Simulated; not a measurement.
# ZrIr2, PBE: a self-consistent calculation at fixed positions

Program: an electronic-structure code (development build), plane waves with its own PAW datasets. The cell is a crystal's, with a point defect. It was generated, and needn't be a real material.

## Input

Lengths are in Å, energies in eV and positions fractional. Keys for the starting density, mixing and convergence are left out.

```yaml
crystal:
  lattice:
    - [3.820747, 0.015849, 0.013976]
    - [0.015849, 3.825968, -0.011294]
    - [0.013976, -0.011294, 3.835499]
  atoms:
    - { symbol: Zr, position: [0.026359, 0.0177, 0.9947] }
    - { symbol: Ir, position: [0.481002, 0.966787, 0.506601] }
    - { symbol: Ir, position: [0.513342, 0.510431, 0.002724] }
kpoints:
  mp_grid: { grid: [5, 5, 5], shift: [0.0, 0.0, 0.5] }
magnetization:
  spin_polarized: false
scf:
  occupations: { method: fermi_dirac }
  lower_state_search: "off"
hamiltonian:
  pseudopotentials: { kind: paw }
  xc: pbe
basis:
  ecutwfc: 420
```

## Result

- Free energy: -28054.7934 eV per cell, -9351.5978 eV per atom (its zero depends on the PAW datasets)
- Energy extrapolated to zero smearing: -28054.7470 eV per cell
- Valence electrons: 46
- k-points at the start of the run: 63
- Spin: not polarised

Electrons near each atom are the smooth valence density's integral over a sphere (radii in Å: Zr 1.40, Ir 1.40). The spheres may overlap, only waves up to 11 Å⁻¹ are summed, and the values aren't ionic charges.

| Atom | Electrons |
|---|---|
| Zr 1 | 10.36 |
| Ir 2 | 16.18 |
| Ir 3 | 16.17 |

Long-wave Fourier components of the smooth valence density, as its integral over the cell times exp(-iG·r), in electrons:

| h k l | d, Å | Re | Im |
|---|---|---|---|
| 0 0 1 | 3.835 | 7.47 | 0.56 |
| 0 1 0 | 3.826 | 7.18 | 2.45 |
| 1 0 0 | 3.821 | -16.6 | -1.71 |
| 1 0 1 | 2.717 | 5.12 | 0.90 |
| 0 1 -1 | 2.717 | -12.4 | -2.54 |
| 1 1 0 | 2.715 | 5.34 | -5.68 |
| 0 1 1 | 2.701 | -12.4 | -1.13 |
| 1 0 -1 | 2.697 | 4.89 | 0.99 |
| 1 -1 0 | 2.692 | 5.10 | 0.31 |
| 1 1 1 | 2.217 | 16.9 | -0.11 |
| 1 1 -1 | 2.215 | 16.7 | 0.41 |
| 1 -1 1 | 2.213 | 17.3 | -1.18 |
| 1 -1 -1 | 2.194 | 17.1 | -0.64 |
| 0 0 2 | 1.918 | 13.5 | -0.43 |

This state isn't known to be the ground state.
